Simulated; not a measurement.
# Sm2S2I2Al2TlH4, a composed functional: a self-consistent calculation at fixed positions

Program: an electronic-structure code (development build), plane waves with its own PAW datasets. The cell is a stack of two films. It was generated, and needn't be a real material.

## Input

Lengths are in Å, energies in eV and positions fractional. Keys for the starting density, mixing and convergence are left out.

```yaml
crystal:
  lattice:
    - [5.142367, -0.022777, -0.033549]
    - [-2.208178, 4.138165, 0.032673]
    - [-0.101815, 0.068508, 15.59984]
  atoms:
    - { symbol: Sm, position: [0.803317, 0.190027, 0.40324] }
    - { symbol: Sm, position: [0.18195, 0.835291, 0.229654] }
    - { symbol: S, position: [0.830307, 0.134785, 0.252219] }
    - { symbol: S, position: [0.123785, 0.853977, 0.397237] }
    - { symbol: I, position: [0.411159, 0.429656, 0.517377] }
    - { symbol: I, position: [0.507698, 0.511651, 0.104478] }
    - { symbol: Al, position: [0.0141, 0.008341, 0.910184] }
    - { symbol: Tl, position: [0.806751, 0.324548, 0.737613] }
    - { symbol: Al, position: [0.417496, 0.703266, 0.835357] }
    - { symbol: H, position: [0.674114, 0.579723, 0.878645] }
    - { symbol: H, position: [0.141334, 0.259755, 0.764402] }
    - { symbol: H, position: [0.473779, 0.021847, 0.70897] }
    - { symbol: H, position: [0.354968, 0.958345, 0.955636] }
kpoints:
  mp_grid: { grid: [4, 4, 2], shift: [0.5, 0.0, 0.5] }
magnetization:
  spin_polarized: false
scf:
  occupations: { method: fermi_dirac }
  lower_state_search: "off"
hamiltonian:
  pseudopotentials: { kind: paw }
  xc:
    exchange: { pbe: { weight: 1.0, kappa: 0.545, mu: 0.1193 } }
    correlation: pbesol
basis:
  ecutwfc: 420
```

## Result

- Free energy: -45277.4885 eV per cell, -3482.8837 eV per atom (its zero depends on the PAW datasets)
- Energy extrapolated to zero smearing: -45276.6272 eV per cell
- Valence electrons: 101
- k-points at the start of the run: 16
- Spin: not polarised

Electrons near each atom are the smooth valence density's integral over a sphere (radii in Å: Sm 1.40, S 1.32, I 1.40, Al 1.40, Tl 1.40, H 0.66). The spheres may overlap, only waves up to 11 Å⁻¹ are summed, and the values aren't ionic charges.

| Atom | Electrons |
|---|---|
| Sm 1 | 13.80 |
| Sm 2 | 13.65 |
| S 3 | 5.46 |
| S 4 | 5.37 |
| I 5 | 15.09 |
| I 6 | 15.06 |
| Al 7 | 1.70 |
| Tl 8 | 11.41 |
| Al 9 | 1.81 |
| H 10 | 0.60 |
| H 11 | 0.57 |
| H 12 | 0.61 |
| H 13 | 0.53 |

Long-wave Fourier components of the smooth valence density, as its integral over the cell times exp(-iG·r), in electrons:

| h k l | d, Å | Re | Im |
|---|---|---|---|
| 0 0 1 | 15.598 | -14.5 | -22.5 |
| 0 0 2 | 7.799 | -5.98 | 0.05 |
| 0 0 3 | 5.199 | -17.4 | -17.0 |
| 1 0 0 | 4.526 | -8.34 | 2.21 |
| 1 0 -1 | 4.355 | 4.18 | -0.09 |
| 1 0 1 | 4.338 | -13.2 | -3.36 |
| 1 -1 0 | 4.200 | 0.37 | -0.82 |
| 0 1 0 | 4.128 | -11.8 | -12.4 |
| 1 -1 -1 | 4.072 | 8.73 | -3.15 |
| 1 -1 1 | 4.040 | 2.34 | -7.19 |
| 0 1 1 | 3.999 | 9.00 | 5.76 |
| 0 1 -1 | 3.982 | -13.1 | 23.1 |
| 1 0 -2 | 3.927 | -11.1 | -23.6 |
| 1 0 2 | 3.902 | -28.8 | 13.6 |

This state isn't known to be the ground state.
